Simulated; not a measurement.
# Mn4Sn4Y4, a composed functional: a self-consistent calculation at fixed positions

Program: an electronic-structure code (development build), plane waves with its own PAW datasets. The cell is a known structure type with other elements put in, then strained and with its atoms displaced. It was generated, and needn't be a real material.

## Input

Lengths are in Å, energies in eV and positions fractional. Keys for the starting density, mixing and convergence are left out.

```yaml
crystal:
  lattice:
    - [7.348926, 0.007567, 0.170886]
    - [0.004412, 4.330478, -0.078145]
    - [0.19823, -0.155453, 8.194485]
  atoms:
    - { symbol: Mn, position: [0.147539, 0.272605, 0.064158] }
    - { symbol: Mn, position: [0.363236, 0.750548, 0.551981] }
    - { symbol: Mn, position: [0.653375, 0.229252, 0.441955] }
    - { symbol: Mn, position: [0.844338, 0.742419, 0.958635] }
    - { symbol: Sn, position: [0.272683, 0.252168, 0.37253] }
    - { symbol: Sn, position: [0.214929, 0.783371, 0.881025] }
    - { symbol: Sn, position: [0.771249, 0.235148, 0.129196] }
    - { symbol: Sn, position: [0.731627, 0.732961, 0.626424] }
    - { symbol: "Y", position: [0.035168, 0.266038, 0.69792] }
    - { symbol: "Y", position: [0.480242, 0.738159, 0.186598] }
    - { symbol: "Y", position: [0.520973, 0.27191, 0.81424] }
    - { symbol: "Y", position: [0.95898, 0.73081, 0.315711] }
kpoints:
  mp_grid: { grid: [3, 4, 3], shift: [0.0, 0.0, 0.5] }
magnetization:
  spin_polarized: false
scf:
  occupations: { method: fermi_dirac, width: 0.0541 }
  lower_state_search: "off"
hamiltonian:
  pseudopotentials: { kind: paw }
  xc: { exchange: r2scan, correlation: pbe }
basis:
  ecutwfc: 500
```

## Result

- Free energy: -55201.8550 eV per cell, -4600.1546 eV per atom (its zero depends on the PAW datasets)
- Energy extrapolated to zero smearing: -55201.7477 eV per cell
- Valence electrons: 160
- k-points at the start of the run: 19
- Spin: not polarised

Electrons near each atom are the smooth valence density's integral over a sphere (radii in Å: Mn 1.40, Sn 1.40, Y 1.40). The spheres may overlap, only waves up to 11 Å⁻¹ are summed, and the values aren't ionic charges.

| Atom | Electrons |
|---|---|
| Mn 1 | 14.35 |
| Mn 2 | 14.26 |
| Mn 3 | 14.31 |
| Mn 4 | 14.37 |
| Sn 5 | 12.49 |
| Sn 6 | 12.52 |
| Sn 7 | 12.58 |
| Sn 8 | 12.51 |
| Y 9 | 8.84 |
| Y 10 | 8.86 |
| Y 11 | 8.82 |
| Y 12 | 8.87 |

Long-wave Fourier components of the smooth valence density, as its integral over the cell times exp(-iG·r), in electrons:

| h k l | d, Å | Re | Im |
|---|---|---|---|
| 0 0 1 | 8.184 | 0.97 | -2.82 |
| 1 0 0 | 7.343 | -0.09 | 1.97 |
| 1 0 1 | 5.599 | 23.9 | -0.62 |
| 1 0 -1 | 5.341 | 20.9 | -0.39 |
| 0 1 0 | 4.328 | -2.00 | 0.05 |
| 0 0 2 | 4.092 | 17.5 | -1.10 |
| 0 1 -1 | 3.886 | 18.3 | 0.41 |
| 0 1 1 | 3.769 | -19.5 | -0.05 |
| 1 1 0 | 3.734 | -3.95 | -0.53 |
| 1 -1 0 | 3.723 | 0.83 | 0.52 |
| 2 0 0 | 3.671 | -26.2 | -0.51 |
| 1 0 2 | 3.649 | 10.6 | 0.62 |
| 1 0 -2 | 3.504 | -11.4 | 1.30 |
| 1 -1 1 | 3.463 | 11.9 | -0.36 |

This state isn't known to be the ground state.
